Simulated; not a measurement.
# Ga16N15, r2SCAN: a self-consistent calculation at fixed positions

Program: an electronic-structure code (development build), plane waves with its own PAW datasets. The cell is a crystal's, with a point defect. It was generated, and needn't be a real material.

## Input

Lengths are in Å, energies in eV and positions fractional. Keys for the starting density, mixing and convergence are left out.

```yaml
crystal:
  lattice:
    - [-4.47591045, 4.47591045, 4.47591045]
    - [4.47591045, -4.47591045, 4.47591045]
    - [4.47591045, 4.47591045, -4.47591045]
  atoms:
    - { symbol: Ga, position: [0.0, 0.0, 0.997528099], spin: 0.25 }
    - { symbol: Ga, position: [0.0, 0.247528099, 0.75], spin: 0.25 }
    - { symbol: Ga, position: [0.0, 0.5, 0.5] }
    - { symbol: Ga, position: [0.0, 0.75, 0.25] }
    - { symbol: Ga, position: [0.247528099, 0.0, 0.75], spin: 0.25 }
    - { symbol: Ga, position: [0.25, 0.25, 0.5] }
    - { symbol: Ga, position: [0.25, 0.5, 0.25] }
    - { symbol: Ga, position: [0.25, 0.75, 0.0] }
    - { symbol: Ga, position: [0.5, 0.0, 0.5] }
    - { symbol: Ga, position: [0.5, 0.25, 0.25] }
    - { symbol: Ga, position: [0.5, 0.5, 0.0] }
    - { symbol: Ga, position: [0.5, 0.75, 0.75] }
    - { symbol: Ga, position: [0.75, 0.0, 0.25] }
    - { symbol: Ga, position: [0.75, 0.25, 0.0] }
    - { symbol: Ga, position: [0.75, 0.5, 0.75] }
    - { symbol: Ga, position: [0.752471901, 0.752471901, 0.502471901], spin: 0.25 }
    - { symbol: "N", position: [0.25, 0.25, 0.25] }
    - { symbol: "N", position: [0.25, 0.5, 0.0] }
    - { symbol: "N", position: [0.25, 0.75, 0.75] }
    - { symbol: "N", position: [0.25, 0.0, 0.5] }
    - { symbol: "N", position: [0.5, 0.25, 0.0] }
    - { symbol: "N", position: [0.5, 0.5, 0.75] }
    - { symbol: "N", position: [0.5, 0.75, 0.5] }
    - { symbol: "N", position: [0.5, 0.0, 0.25] }
    - { symbol: "N", position: [0.75, 0.25, 0.75] }
    - { symbol: "N", position: [0.75, 0.5, 0.5] }
    - { symbol: "N", position: [0.75, 0.75, 0.25] }
    - { symbol: "N", position: [0.75, 0.0, 0.0] }
    - { symbol: "N", position: [0.0, 0.25, 0.5] }
    - { symbol: "N", position: [0.0, 0.5, 0.25] }
    - { symbol: "N", position: [0.0, 0.75, 0.0] }
kpoints:
  mp_grid: { grid: [3, 3, 3], shift: [0.5, 0.5, 0.5] }
magnetization:
  spin_polarized: true
scf:
  occupations: { method: fermi_dirac, width: 0.0284 }
hamiltonian:
  pseudopotentials: { kind: paw }
  xc: r2scan
basis:
  ecutwfc: 500
total_charge: 2
```

## Result

- Free energy: -66454.1860 eV per cell, -2143.6834 eV per atom (its zero depends on the PAW datasets)
- Energy extrapolated to zero smearing: -66454.1735 eV per cell
- Valence electrons: 281
- k-points at the start of the run: 4
- Spin: collinear

Electrons near each atom are the smooth valence density's integral over a sphere (radii in Å: Ga 1.40, N 1.02). The spheres may overlap, only waves up to 11 Å⁻¹ are summed, and the values aren't ionic charges. The spin moments are the program's own, from other spheres that don't overlap.

| Atom | Electrons | Spin moment, μB |
|---|---|---|
| Ga 1 | 12.64 | -0.01 |
| Ga 2 | 12.64 | -0.01 |
| Ga 3 | 13.03 | 0.00 |
| Ga 4 | 13.03 | 0.00 |
| Ga 5 | 12.64 | -0.01 |
| Ga 6 | 13.03 | 0.00 |
| Ga 7 | 13.03 | 0.00 |
| Ga 8 | 13.03 | 0.00 |
| Ga 9 | 13.03 | 0.00 |
| Ga 10 | 13.03 | 0.00 |
| Ga 11 | 13.03 | 0.00 |
| Ga 12 | 13.03 | 0.00 |
| Ga 13 | 13.03 | 0.00 |
| Ga 14 | 13.03 | 0.00 |
| Ga 15 | 13.03 | 0.00 |
| Ga 16 | 12.64 | -0.01 |
| N 17 | 5.01 | -0.04 |
| N 18 | 5.01 | -0.04 |
| N 19 | 5.01 | -0.04 |
| N 20 | 5.01 | -0.04 |
| N 21 | 5.01 | -0.04 |
| N 22 | 5.02 | -0.05 |
| N 23 | 5.01 | -0.04 |
| N 24 | 5.02 | -0.05 |
| N 25 | 5.01 | -0.04 |
| N 26 | 5.01 | -0.04 |
| N 27 | 5.01 | -0.04 |
| N 28 | 5.01 | -0.04 |
| N 29 | 5.01 | -0.04 |
| N 30 | 5.02 | -0.05 |
| N 31 | 5.01 | -0.04 |

Long-wave Fourier components of the smooth valence density, as its integral over the cell times exp(-iG·r), in electrons:

| h k l | d, Å | Re | Im |
|---|---|---|---|
| 0 0 1 | 6.330 | 0.00 | -4.36 |
| 0 1 0 | 6.330 | -4.36 | 0.00 |
| 0 1 -1 | 6.330 | 0.00 | 4.36 |
| 1 0 0 | 6.330 | -4.36 | 0.00 |
| 1 0 -1 | 6.330 | 0.00 | 4.36 |
| 1 -1 0 | 6.330 | -4.36 | 0.00 |
| 1 1 -1 | 4.476 | 0.00 | 3.67 |
| 1 -1 1 | 4.476 | 0.00 | -3.67 |
| 1 -1 -1 | 4.476 | 0.00 | 3.67 |
| 0 2 -1 | 3.655 | -0.35 | 3.71 |
| 1 1 0 | 3.655 | -3.71 | 0.35 |
| 1 1 -2 | 3.655 | 3.71 | -0.35 |
| 2 0 -1 | 3.655 | -0.35 | 3.71 |
| 0 1 1 | 3.655 | -0.35 | -3.71 |

This state isn't known to be the ground state.
